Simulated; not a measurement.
# BaNiY2O5, PBE +U: a self-consistent calculation at fixed positions

Program: an electronic-structure code (development build), plane waves with its own PAW datasets. The cell matches entry 2002505 of the Crystallography Open Database, at 0.970 times its volume per atom.

## Input

Lengths are in Å, energies in eV and positions fractional. Keys for the starting density, mixing and convergence are left out.

```yaml
crystal:
  lattice:
    - [-1.86176502, 2.8529408, 5.6019772]
    - [1.86176502, -2.8529408, 5.6019772]
    - [1.86176502, 2.8529408, -5.6019772]
  atoms:
    - { symbol: Ba, position: [0.0, 0.0, 0.0] }
    - { symbol: Ni, position: [0.5, 0.5, 0.0] }
    - { symbol: "Y", position: [0.7025, 0.2025, 0.5] }
    - { symbol: "Y", position: [0.2975, 0.7975, 0.5] }
    - { symbol: O, position: [0.111, 0.3512, 0.7598] }
    - { symbol: O, position: [0.5914, 0.3512, 0.2402] }
    - { symbol: O, position: [0.889, 0.6488, 0.2402] }
    - { symbol: O, position: [0.4086, 0.6488, 0.7598] }
    - { symbol: O, position: [0.5, 0.0, 0.5] }
kpoints:
  mp_grid: { grid: [4, 5, 6], shift: [0.0, 0.0, 0.5] }
magnetization:
  spin_polarized: true
scf:
  occupations: { method: fermi_dirac, width: 0.0667 }
hamiltonian:
  pseudopotentials: { kind: paw }
  xc: pbe
  hubbard:
    projectors: all-electron-ortho-atomic
    sites: [{ species: Ni, l: d, u: 2.19, j: 0.87 }]
basis:
  ecutwfc: 420
```

## Result

- Free energy: -22335.3959 eV per cell, -2481.7107 eV per atom (its zero depends on the PAW datasets)
- Energy extrapolated to zero smearing: -22335.3959 eV per cell
- Valence electrons: 80
- k-points at the start of the run: 60
- Spin: collinear
- Total spin moment of the cell: about 2.0 μB

Electrons near each atom are the smooth valence density's integral over a sphere (radii in Å: Ba 1.40, Ni 1.38, Y 1.40, O 0.95). The spheres may overlap, only waves up to 11 Å⁻¹ are summed, and the values aren't ionic charges. The spin moments are the program's own, from other spheres that don't overlap.

| Atom | Electrons | Spin moment, μB |
|---|---|---|
| Ba 1 | 7.39 | 0.00 |
| Ni 2 | 18.15 | 1.53 |
| Y 3 | 9.11 | 0.01 |
| Y 4 | 9.11 | 0.01 |
| O 5 | 5.69 | 0.07 |
| O 6 | 5.69 | 0.07 |
| O 7 | 5.69 | 0.07 |
| O 8 | 5.69 | 0.07 |
| O 9 | 5.84 | 0.07 |

Eigenvalues of the Hubbard occupation matrices (spin up; spin down):

- Ni 2 3d: 0.98 0.98 0.99 1.00 1.00; 0.20 0.23 0.98 0.98 0.99

Long-wave Fourier components of the smooth valence density, as its integral over the cell times exp(-iG·r), in electrons:

| h k l | d, Å | Re | Im |
|---|---|---|---|
| 1 1 -1 | 5.602 | 8.30 | 0.00 |
| 0 1 -1 | 5.085 | -20.6 | 0.00 |
| 1 0 0 | 5.085 | -20.6 | 0.00 |
| 0 1 0 | 3.534 | -13.2 | 0.00 |
| 1 0 -1 | 3.534 | -13.2 | 0.00 |
| 1 2 -2 | 3.125 | -4.91 | 0.00 |
| 2 1 -1 | 3.125 | -4.91 | 0.00 |
| 0 0 1 | 3.118 | 2.67 | 0.00 |
| 1 -1 0 | 3.118 | 2.67 | 0.00 |
| 1 -1 1 | 2.853 | 13.1 | 0.00 |
| 2 2 -2 | 2.801 | 9.64 | 0.00 |
| 0 2 -1 | 2.725 | 19.0 | 0.00 |
| 1 1 0 | 2.725 | 19.0 | 0.00 |
| 1 1 -2 | 2.725 | 19.0 | 0.00 |

This state isn't known to be the ground state.
